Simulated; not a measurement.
# Ba2BiYO6, a composed functional: a self-consistent calculation at fixed positions

Program: an electronic-structure code (development build), plane waves with its own PAW datasets. The cell is strained, with displaced atoms. It was generated, and needn't be a real material.

## Input

Lengths are in Å, energies in eV and positions fractional. Keys for the starting density, mixing and convergence are left out.

```yaml
crystal:
  lattice:
    - [-0.021273, 4.573466, 4.553003]
    - [4.384985, 0.032195, 4.499535]
    - [4.210497, 4.345511, 0.206682]
  atoms:
    - { symbol: Ba, position: [0.270055, 0.231294, 0.25287] }
    - { symbol: Ba, position: [0.740422, 0.754487, 0.748212] }
    - { symbol: Bi, position: [0.017554, 0.955965, 0.030108] }
    - { symbol: "Y", position: [0.512002, 0.500055, 0.493977] }
    - { symbol: O, position: [0.717102, 0.251881, 0.260216] }
    - { symbol: O, position: [0.238083, 0.747357, 0.243472] }
    - { symbol: O, position: [0.269098, 0.752765, 0.750751] }
    - { symbol: O, position: [0.730128, 0.242396, 0.786571] }
    - { symbol: O, position: [0.242636, 0.264389, 0.74044] }
    - { symbol: O, position: [0.773005, 0.7406, 0.237749] }
kpoints:
  mp_grid: { grid: [4, 4, 4], shift: [0.5, 0.0, 0.5] }
magnetization:
  spin_polarized: false
scf:
  occupations: { method: cold, width: 0.0149 }
  lower_state_search: "off"
hamiltonian:
  pseudopotentials: { kind: paw }
  xc: { exchange: slater, correlation: lda }
basis:
  ecutwfc: 420
```

## Result

- Free energy: -30730.4117 eV per cell, -3073.0412 eV per atom (its zero depends on the PAW datasets)
- Energy extrapolated to zero smearing: -30730.4117 eV per cell
- Valence electrons: 82
- k-points at the start of the run: 32
- Spin: not polarised

Electrons near each atom are the smooth valence density's integral over a sphere (radii in Å: Ba 1.40, Bi 1.40, Y 1.40, O 0.95). The spheres may overlap, only waves up to 11 Å⁻¹ are summed, and the values aren't ionic charges.

| Atom | Electrons |
|---|---|
| Ba 1 | 7.31 |
| Ba 2 | 7.30 |
| Bi 3 | 13.15 |
| Y 4 | 9.21 |
| O 5 | 5.59 |
| O 6 | 5.68 |
| O 7 | 5.63 |
| O 8 | 5.53 |
| O 9 | 5.53 |
| O 10 | 5.64 |

Long-wave Fourier components of the smooth valence density, as the integral over the cell of the density times exp(-iG·r), in electrons:

| h k l | d, Å | Re | Im |
|---|---|---|---|
| 1 0 0 | 5.179 | 1.04 | -0.73 |
| 1 1 1 | 5.147 | 6.55 | 0.09 |
| 0 1 0 | 5.104 | 3.22 | 2.98 |
| 0 0 1 | 4.836 | 4.15 | -2.38 |
| 1 0 1 | 4.434 | 16.8 | -2.72 |
| 1 1 0 | 4.415 | 16.8 | 3.48 |
| 0 1 1 | 4.303 | 16.9 | 1.13 |
| 2 1 1 | 3.227 | 11.8 | -2.49 |
| 1 -1 0 | 3.162 | 11.1 | -5.56 |
| 1 2 1 | 3.140 | 11.5 | 3.17 |
| 0 1 -1 | 3.039 | 10.5 | 3.45 |
| 1 0 -1 | 3.026 | 10.9 | 1.91 |
| 1 1 2 | 3.019 | 11.1 | -0.10 |
| 2 0 1 | 2.737 | 1.23 | -2.54 |

This state isn't known to be the ground state.
